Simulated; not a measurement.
# Nb2N2, PBE: a self-consistent calculation at fixed positions

Program: an electronic-structure code (development build), plane waves with its own PAW datasets. The cell is a known structure type with other elements put in, at an estimated volume. It was generated, and needn't be a real material.

## Input

Lengths are in Å, energies in eV and positions fractional. Keys for the starting density, mixing and convergence are left out.

```yaml
crystal:
  lattice:
    - [2.20168855, 2.20168855, 0.0]
    - [-2.20168855, 2.20168855, 0.0]
    - [0.0, 0.0, 4.4033771]
  atoms:
    - { symbol: Nb, position: [0.0, 0.0, 0.0], spin: 0.14 }
    - { symbol: Nb, position: [0.5, 0.5, 0.5], spin: 0.14 }
    - { symbol: "N", position: [0.0, 0.0, 0.5], spin: 0.6 }
    - { symbol: "N", position: [0.5, 0.5, 0.0], spin: 0.6 }
kpoints:
  mp_grid: { grid: [6, 6, 4], shift: [0.5, 0.5, 0.0] }
magnetization:
  spin_polarized: true
scf:
  occupations: { method: gaussian, width: 0.0214 }
hamiltonian:
  pseudopotentials: { kind: paw }
  xc: pbe
basis:
  ecutwfc: 420
```

## Result

- Free energy: -9876.3729 eV per cell, -2469.0932 eV per atom (its zero depends on the PAW datasets)
- Valence electrons: 36
- Spin: collinear
- Total spin moment of the cell: about 0.1 μB

Electrons near each atom are the smooth valence density's integral over a sphere (radii in Å: Nb 1.40, N 1.02). The spheres may overlap, only waves up to 11 Å⁻¹ are summed, and the values aren't ionic charges. The spin moments are the program's own, from other spheres that don't overlap.

| Atom | Electrons | Spin moment, μB |
|---|---|---|
| Nb 1 | 11.74 | 0.03 |
| Nb 2 | 11.74 | 0.03 |
| N 3 | 5.08 | 0.01 |
| N 4 | 5.08 | 0.01 |

Long-wave Fourier components of the smooth valence density, as its integral over the cell times exp(-iG·r), in electrons:

| h k l | d, Å | Re | Im |
|---|---|---|---|
| 0 1 1 | 2.542 | 5.19 | 0.00 |
| 0 1 -1 | 2.542 | 5.19 | 0.00 |
| 1 0 1 | 2.542 | 5.19 | 0.00 |
| 1 0 -1 | 2.542 | 5.19 | 0.00 |
| 0 0 2 | 2.202 | 13.7 | 0.00 |
| 1 1 0 | 2.202 | 13.7 | 0.00 |
| 1 -1 0 | 2.202 | 13.7 | 0.00 |
| 0 2 0 | 1.557 | 6.38 | 0.00 |
| 1 1 2 | 1.557 | 6.36 | 0.00 |
| 1 1 -2 | 1.557 | 6.36 | 0.00 |
| 1 -1 2 | 1.557 | 6.36 | 0.00 |
| 1 -1 -2 | 1.557 | 6.36 | 0.00 |
| 2 0 0 | 1.557 | 6.38 | 0.00 |
| 1 2 1 | 1.328 | 0.85 | 0.00 |

This state isn't known to be the ground state.
